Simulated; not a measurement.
# Cd2Hf4, PBEsol with spin-orbit coupling: a self-consistent calculation at fixed positions

Program: an electronic-structure code (development build), plane waves with its own PAW datasets. The cell is a known structure type with other elements put in, at an estimated volume. It was generated, and needn't be a real material.

## Input

Lengths are in Å, energies in eV and positions fractional. Keys for the starting density, mixing and convergence are left out.

```yaml
crystal:
  lattice:
    - [-3.605831, 3.605831, 3.160255]
    - [3.605831, -3.605831, 3.160255]
    - [3.605831, 3.605831, -3.160255]
  atoms:
    - { symbol: Cd, position: [0.25, 0.25, 0.0] }
    - { symbol: Cd, position: [0.75, 0.75, 0.0] }
    - { symbol: Hf, position: [0.6728, 0.1728, 0.8456] }
    - { symbol: Hf, position: [0.1728, 0.3272, 0.5] }
    - { symbol: Hf, position: [0.3272, 0.8272, 0.1544] }
    - { symbol: Hf, position: [0.8272, 0.6728, 0.5] }
kpoints:
  mp_grid: { grid: [4, 4, 4], shift: [0.5, 0.5, 0.5] }
magnetization:
  noncollinear: true
  spin_orbit: true
scf:
  occupations: { method: fermi_dirac }
hamiltonian:
  pseudopotentials: { kind: paw_fr }
  xc: pbesol
basis:
  ecutwfc: 420
```

## Result

- Free energy: -78834.7853 eV per cell, -13139.1309 eV per atom (its zero depends on the PAW datasets)
- Energy extrapolated to zero smearing: -78834.6082 eV per cell
- Valence electrons: 144
- k-points at the start of the run: 11
- Spin: spinor wavefunctions, with every site's spin moment under 0.01 μB

Electrons near each atom are the smooth valence density's integral over a sphere (radii in Å: Cd 1.40, Hf 1.40). The spheres may overlap, only waves up to 11 Å⁻¹ are summed, and the values aren't ionic charges.

| Atom | Electrons |
|---|---|
| Cd 1 | 18.92 |
| Cd 2 | 18.92 |
| Hf 3 | 23.59 |
| Hf 4 | 23.59 |
| Hf 5 | 23.59 |
| Hf 6 | 23.59 |

Long-wave Fourier components of the smooth valence density, as its integral over the cell times exp(-iG·r), in electrons:

| h k l | d, Å | Re | Im |
|---|---|---|---|
| 0 0 1 | 5.099 | 15.2 | 0.00 |
| 1 -1 0 | 5.099 | 15.2 | 0.00 |
| 1 -1 1 | 3.606 | -13.5 | 0.00 |
| 1 -1 -1 | 3.606 | -13.5 | 0.00 |
| 1 1 -1 | 3.160 | 43.3 | 0.00 |
| 0 1 1 | 2.873 | 48.8 | 0.00 |
| 0 1 -2 | 2.873 | -48.8 | 0.00 |
| 1 0 1 | 2.873 | -48.8 | 0.00 |
| 1 0 -2 | 2.873 | 48.8 | 0.00 |
| 1 -2 0 | 2.873 | -48.8 | 0.00 |
| 1 -2 1 | 2.873 | 48.8 | 0.00 |
| 2 -1 0 | 2.873 | 48.8 | 0.00 |
| 2 -1 -1 | 2.873 | -48.8 | 0.00 |
| 0 2 -1 | 2.686 | -38.6 | 0.00 |

This state isn't known to be the ground state.
